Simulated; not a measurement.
# Bi4In4, a composed functional: a self-consistent calculation at fixed positions

Program: an electronic-structure code (development build), plane waves with its own PAW datasets. The cell is strained, with displaced atoms. It was generated, and needn't be a real material.

## Input

Lengths are in Å, energies in eV and positions fractional. Keys for the starting density, mixing and convergence are left out.

```yaml
crystal:
  lattice:
    - [4.750237, 0.077921, 0.067331]
    - [0.142105, 4.922909, 4.768715]
    - [-0.013738, -4.769508, 4.60779]
  atoms:
    - { symbol: Bi, position: [0.9477, 0.933675, 0.449579] }
    - { symbol: Bi, position: [0.002848, 0.448925, 0.960259] }
    - { symbol: Bi, position: [0.494927, 0.299313, 0.317834] }
    - { symbol: Bi, position: [0.496108, 0.829245, 0.800174] }
    - { symbol: In, position: [0.005645, 0.979171, 0.019003] }
    - { symbol: In, position: [0.01702, 0.497721, 0.503679] }
    - { symbol: In, position: [0.525619, 0.739395, 0.266331] }
    - { symbol: In, position: [0.475426, 0.223997, 0.738104] }
kpoints:
  mp_grid: { grid: [4, 3, 3], shift: [0.5, 0.5, 0.0] }
magnetization:
  spin_polarized: false
scf:
  occupations: { method: cold, width: 0.158 }
  lower_state_search: "off"
hamiltonian:
  pseudopotentials: { kind: paw }
  xc: { exchange: rpbe, correlation: vwn5 }
basis:
  ecutwfc: 420
```

## Result

- Free energy: -72692.0555 eV per cell, -9086.5069 eV per atom (its zero depends on the PAW datasets)
- Energy extrapolated to zero smearing: -72692.0594 eV per cell
- Valence electrons: 112
- k-points at the start of the run: 18
- Spin: not polarised

Electrons near each atom are the smooth valence density's integral over a sphere (radii in Å: Bi 1.40, In 1.40). The spheres may overlap, only waves up to 11 Å⁻¹ are summed, and the values aren't ionic charges.

| Atom | Electrons |
|---|---|
| Bi 1 | 13.02 |
| Bi 2 | 12.90 |
| Bi 3 | 12.98 |
| Bi 4 | 13.00 |
| In 5 | 11.53 |
| In 6 | 11.53 |
| In 7 | 11.55 |
| In 8 | 11.56 |

Long-wave Fourier components of the smooth valence density, as its integral over the cell times exp(-iG·r), in electrons:

| h k l | d, Å | Re | Im |
|---|---|---|---|
| 0 1 0 | 6.846 | 2.77 | 1.65 |
| 0 0 1 | 6.628 | -3.15 | -1.36 |
| 0 1 -1 | 4.842 | -0.32 | -2.43 |
| 1 0 0 | 4.747 | -0.41 | 1.43 |
| 0 1 1 | 4.685 | 6.26 | 4.13 |
| 1 1 0 | 3.980 | -7.83 | 5.91 |
| 1 0 -1 | 3.864 | -0.52 | -0.77 |
| 1 0 1 | 3.855 | 7.09 | -4.37 |
| 1 -1 0 | 3.826 | 0.80 | 1.02 |
| 1 1 -1 | 3.445 | -1.95 | -0.84 |
| 0 2 0 | 3.423 | 1.27 | 23.6 |
| 1 1 1 | 3.381 | 1.91 | -27.4 |
| 1 -1 1 | 3.337 | -2.66 | -7.93 |
| 0 0 2 | 3.314 | 1.91 | 19.3 |

This state isn't known to be the ground state.
